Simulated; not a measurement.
# Fe8Ho4, r2SCAN +U: a self-consistent calculation at fixed positions

Program: an electronic-structure code (development build), plane waves with its own PAW datasets. The cell matches entry 1541031 of the Crystallography Open Database, at 1.021 times its volume per atom.

## Input

Lengths are in Å, energies in eV and positions fractional. Keys for the starting density, mixing and convergence are left out.

```yaml
crystal:
  lattice:
    - [0.0, 3.69237794, 3.69237794]
    - [7.38475588, 0.0, 7.38475588]
    - [3.69237794, 3.69237794, 0.0]
  atoms:
    - { symbol: Fe, position: [0.625, 0.3125, 0.625], spin: 4.0 }
    - { symbol: Fe, position: [0.625, 0.8125, 0.625], spin: 4.0 }
    - { symbol: Fe, position: [0.125, 0.3125, 0.625], spin: 4.0 }
    - { symbol: Fe, position: [0.125, 0.8125, 0.625], spin: 4.0 }
    - { symbol: Fe, position: [0.625, 0.3125, 0.125], spin: 4.0 }
    - { symbol: Fe, position: [0.625, 0.8125, 0.125], spin: 4.0 }
    - { symbol: Fe, position: [0.625, 0.0625, 0.625], spin: 4.0 }
    - { symbol: Fe, position: [0.625, 0.5625, 0.625], spin: 4.0 }
    - { symbol: Ho, position: [0.0, 0.0, 0.0], spin: 4.0 }
    - { symbol: Ho, position: [0.0, 0.5, 0.0], spin: 4.0 }
    - { symbol: Ho, position: [0.25, 0.125, 0.25], spin: 4.0 }
    - { symbol: Ho, position: [0.25, 0.625, 0.25], spin: 4.0 }
kpoints:
  mp_grid: { grid: [4, 2, 4], shift: [0.0, 0.5, 0.0] }
magnetization:
  spin_polarized: true
scf:
  occupations: { method: fermi_dirac }
  lower_state_search: full
hamiltonian:
  pseudopotentials: { kind: paw }
  xc: r2scan
  hubbard:
    projectors: all-electron-ortho-atomic
    sites:
      - { species: Fe, l: d, u_eff: 5.25 }
      - { species: Ho, l: f, u_eff: 5.79 }
basis:
  ecutwfc: 500
```

## Result

- Free energy: -81194.5795 eV per cell, -6766.2150 eV per atom (its zero depends on the PAW datasets)
- Energy extrapolated to zero smearing: -81194.4571 eV per cell
- Valence electrons: 212
- k-points at the start of the run: 16 (the crystal's symmetry wasn't imposed)
- Spin: collinear

Electrons near each atom are the smooth valence density's integral over a sphere (radii in Å: Fe 1.40, Ho 1.40). The spheres may overlap, only waves up to 11 Å⁻¹ are summed, and the values aren't ionic charges. The spin moments are the program's own, from other spheres that don't overlap.

| Atom | Electrons | Spin moment, μB |
|---|---|---|
| Fe 1 | 15.63 | 2.93 |
| Fe 2 | 15.63 | -2.93 |
| Fe 3 | 15.63 | -2.89 |
| Fe 4 | 15.64 | 2.84 |
| Fe 5 | 15.64 | -2.84 |
| Fe 6 | 15.63 | 2.89 |
| Fe 7 | 15.61 | -2.92 |
| Fe 8 | 15.61 | 2.92 |
| Ho 9 | 18.93 | -4.24 |
| Ho 10 | 18.93 | 4.24 |
| Ho 11 | 18.93 | 4.28 |
| Ho 12 | 18.93 | -4.28 |

Long-wave Fourier components of the smooth valence density, as its integral over the cell times exp(-iG·r), in electrons:

| h k l | d, Å | Re | Im |
|---|---|---|---|
| 0 0 1 | 4.264 | -5.24 | 5.22 |
| 0 2 0 | 4.264 | -5.26 | 5.25 |
| 1 0 0 | 4.264 | -5.24 | 5.22 |
| 1 2 1 | 4.264 | -5.25 | -5.29 |
| 0 2 1 | 3.692 | -0.02 | -0.01 |
| 1 0 1 | 3.692 | 0.04 | 0.06 |
| 1 2 0 | 3.692 | -0.02 | -0.01 |
| 0 2 -1 | 2.611 | 48.0 | 0.01 |
| 1 0 -1 | 2.611 | 48.1 | 0.00 |
| 1 2 2 | 2.611 | 48.0 | 0.02 |
| 1 -2 0 | 2.611 | 48.0 | -0.01 |
| 1 4 1 | 2.611 | 48.0 | -0.01 |
| 2 2 1 | 2.611 | 48.0 | 0.02 |
| 1 1 2 | 2.497 | 0.00 | -0.04 |

This state isn't known to be the ground state. An open f shell has many self-consistent states, and a run often ends in a higher one.
